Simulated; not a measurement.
# Ba4W2Ni2O12, PBE +U: a self-consistent calculation at fixed positions

Program: an electronic-structure code (development build), plane waves with its own PAW datasets. The cell matches entry 1541639 of the Crystallography Open Database, at 0.973 times its volume per atom.

## Input

Lengths are in Å, energies in eV and positions fractional. Keys for the starting density, mixing and convergence are left out.

```yaml
crystal:
  lattice:
    - [0.0, 7.99076093, 7.99076093]
    - [3.99538046, 0.0, 3.99538046]
    - [3.99538046, 3.99538046, 0.0]
  atoms:
    - { symbol: Ba, position: [0.125, 0.25, 0.25] }
    - { symbol: Ba, position: [0.625, 0.25, 0.25] }
    - { symbol: Ba, position: [0.375, 0.75, 0.75] }
    - { symbol: Ba, position: [0.875, 0.75, 0.75] }
    - { symbol: W, position: [0.0, 0.0, 0.0] }
    - { symbol: W, position: [0.5, 0.0, 0.0] }
    - { symbol: Ni, position: [0.25, 0.5, 0.5] }
    - { symbol: Ni, position: [0.75, 0.5, 0.5] }
    - { symbol: O, position: [0.3765, 0.247, 0.247] }
    - { symbol: O, position: [0.8765, 0.247, 0.247] }
    - { symbol: O, position: [0.1235, 0.753, 0.247] }
    - { symbol: O, position: [0.6235, 0.753, 0.247] }
    - { symbol: O, position: [0.1235, 0.753, 0.753] }
    - { symbol: O, position: [0.6235, 0.753, 0.753] }
    - { symbol: O, position: [0.3765, 0.247, 0.753] }
    - { symbol: O, position: [0.8765, 0.247, 0.753] }
    - { symbol: O, position: [0.1235, 0.247, 0.753] }
    - { symbol: O, position: [0.6235, 0.247, 0.753] }
    - { symbol: O, position: [0.3765, 0.753, 0.247] }
    - { symbol: O, position: [0.8765, 0.753, 0.247] }
kpoints:
  mp_grid: { grid: [2, 4, 4], shift: [0.5, 0.0, 0.0] }
magnetization:
  spin_polarized: true
scf:
  occupations: { method: fermi_dirac }
hamiltonian:
  pseudopotentials: { kind: paw }
  xc: pbe
  hubbard: { projectors: atomic, sites: [{ species: Ni, l: d, u_eff: 3.37 }] }
basis:
  ecutwfc: 420
```

## Result

- Free energy: -63070.4494 eV per cell, -3153.5225 eV per atom (its zero depends on the PAW datasets)
- Energy extrapolated to zero smearing: -63070.4494 eV per cell
- Valence electrons: 176
- k-points at the start of the run: 16 (the crystal's symmetry wasn't imposed)
- Spin: collinear
- Total spin moment of the cell: about 0.0 μB

Electrons near each atom are the smooth valence density's integral over a sphere (radii in Å: Ba 1.40, W 1.40, Ni 1.38, O 0.95). The spheres may overlap, only waves up to 11 Å⁻¹ are summed, and the values aren't ionic charges. The spin moments are the program's own, from other spheres that don't overlap.

| Atom | Electrons | Spin moment, μB |
|---|---|---|
| Ba 1 | 7.44 | 0.00 |
| Ba 2 | 7.44 | 0.00 |
| Ba 3 | 7.44 | 0.00 |
| Ba 4 | 7.44 | 0.00 |
| W 5 | 13.06 | 0.00 |
| W 6 | 13.06 | 0.00 |
| Ni 7 | 17.86 | -1.62 |
| Ni 8 | 17.86 | 1.62 |
| O 9 | 5.73 | -0.04 |
| O 10 | 5.73 | 0.04 |
| O 11 | 5.73 | -0.04 |
| O 12 | 5.73 | 0.04 |
| O 13 | 5.73 | -0.04 |
| O 14 | 5.73 | 0.04 |
| O 15 | 5.73 | -0.04 |
| O 16 | 5.73 | 0.04 |
| O 17 | 5.73 | -0.04 |
| O 18 | 5.73 | 0.04 |
| O 19 | 5.73 | -0.04 |
| O 20 | 5.73 | 0.04 |

Long-wave Fourier components of the smooth valence density, as its integral over the cell times exp(-iG·r), in electrons:

| h k l | d, Å | Re | Im |
|---|---|---|---|
| 2 0 0 | 4.614 | -9.80 | 0.00 |
| 2 1 1 | 4.614 | -9.80 | 0.00 |
| 0 1 0 | 4.614 | -9.80 | 0.00 |
| 0 0 1 | 4.614 | -9.80 | 0.00 |
| 2 0 1 | 3.995 | 48.0 | 0.00 |
| 2 1 0 | 3.995 | 48.0 | 0.00 |
| 0 1 1 | 3.995 | 48.0 | 0.00 |
| 4 1 1 | 2.825 | 34.3 | 0.00 |
| 2 -1 0 | 2.825 | 34.3 | 0.00 |
| 2 0 -1 | 2.825 | 34.3 | 0.00 |
| 0 1 -1 | 2.825 | 34.3 | 0.00 |
| 2 1 2 | 2.825 | 34.3 | 0.00 |
| 2 2 1 | 2.825 | 34.3 | 0.00 |
| 4 0 1 | 2.409 | -13.5 | 0.00 |

This state isn't known to be the ground state.
